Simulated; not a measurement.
# SbSc, PBE: a self-consistent calculation at fixed positions

Program: an electronic-structure code (development build), plane waves with its own PAW datasets. The cell is a known structure type with other elements put in, at an estimated volume. It was generated, and needn't be a real material.

## Input

Lengths are in Å, energies in eV and positions fractional. Keys for the starting density, mixing and convergence are left out.

```yaml
crystal:
  lattice:
    - [0.0, 2.769512, 2.769512]
    - [2.769512, 0.0, 2.769512]
    - [2.769512, 2.769512, 0.0]
  atoms:
    - { symbol: Sb, position: [0.5, 0.5, 0.5] }
    - { symbol: Sc, position: [0.0, 0.0, 0.0] }
kpoints:
  mp_grid: { grid: [6, 6, 6], shift: [0.0, 0.0, 0.0] }
magnetization:
  spin_polarized: false
scf:
  occupations: { method: fermi_dirac }
  lower_state_search: "off"
hamiltonian:
  pseudopotentials: { kind: paw }
  xc: pbe
basis:
  ecutwfc: 420
```

## Result

- Free energy: -8621.7979 eV per cell, -4310.8990 eV per atom (its zero depends on the PAW datasets)
- Energy extrapolated to zero smearing: -8621.7911 eV per cell
- Valence electrons: 26
- k-points at the start of the run: 16
- Spin: not polarised

Electrons near each atom are the smooth valence density's integral over a sphere (radii in Å: Sb 1.40, Sc 1.40). The spheres may overlap, only waves up to 11 Å⁻¹ are summed, and the values aren't ionic charges.

| Atom | Electrons |
|---|---|
| Sb 1 | 13.49 |
| Sc 2 | 9.77 |

Long-wave Fourier components of the smooth valence density, as its integral over the cell times exp(-iG·r), in electrons:

| h k l | d, Å | Re | Im |
|---|---|---|---|
| 0 0 1 | 3.198 | -2.74 | 0.00 |
| 0 1 0 | 3.198 | -2.74 | 0.00 |
| 1 0 0 | 3.198 | -2.74 | 0.00 |
| 1 1 1 | 3.198 | -2.74 | 0.00 |
| 0 1 1 | 2.769 | 14.2 | 0.00 |
| 1 0 1 | 2.769 | 14.2 | 0.00 |
| 1 1 0 | 2.769 | 14.2 | 0.00 |
| 0 1 -1 | 1.958 | 9.63 | 0.00 |
| 1 0 -1 | 1.958 | 9.63 | 0.00 |
| 1 1 2 | 1.958 | 9.63 | 0.00 |
| 1 2 1 | 1.958 | 9.63 | 0.00 |
| 1 -1 0 | 1.958 | 9.63 | 0.00 |
| 2 1 1 | 1.958 | 9.63 | 0.00 |
| 0 1 2 | 1.670 | -1.49 | 0.00 |

This state isn't known to be the ground state.
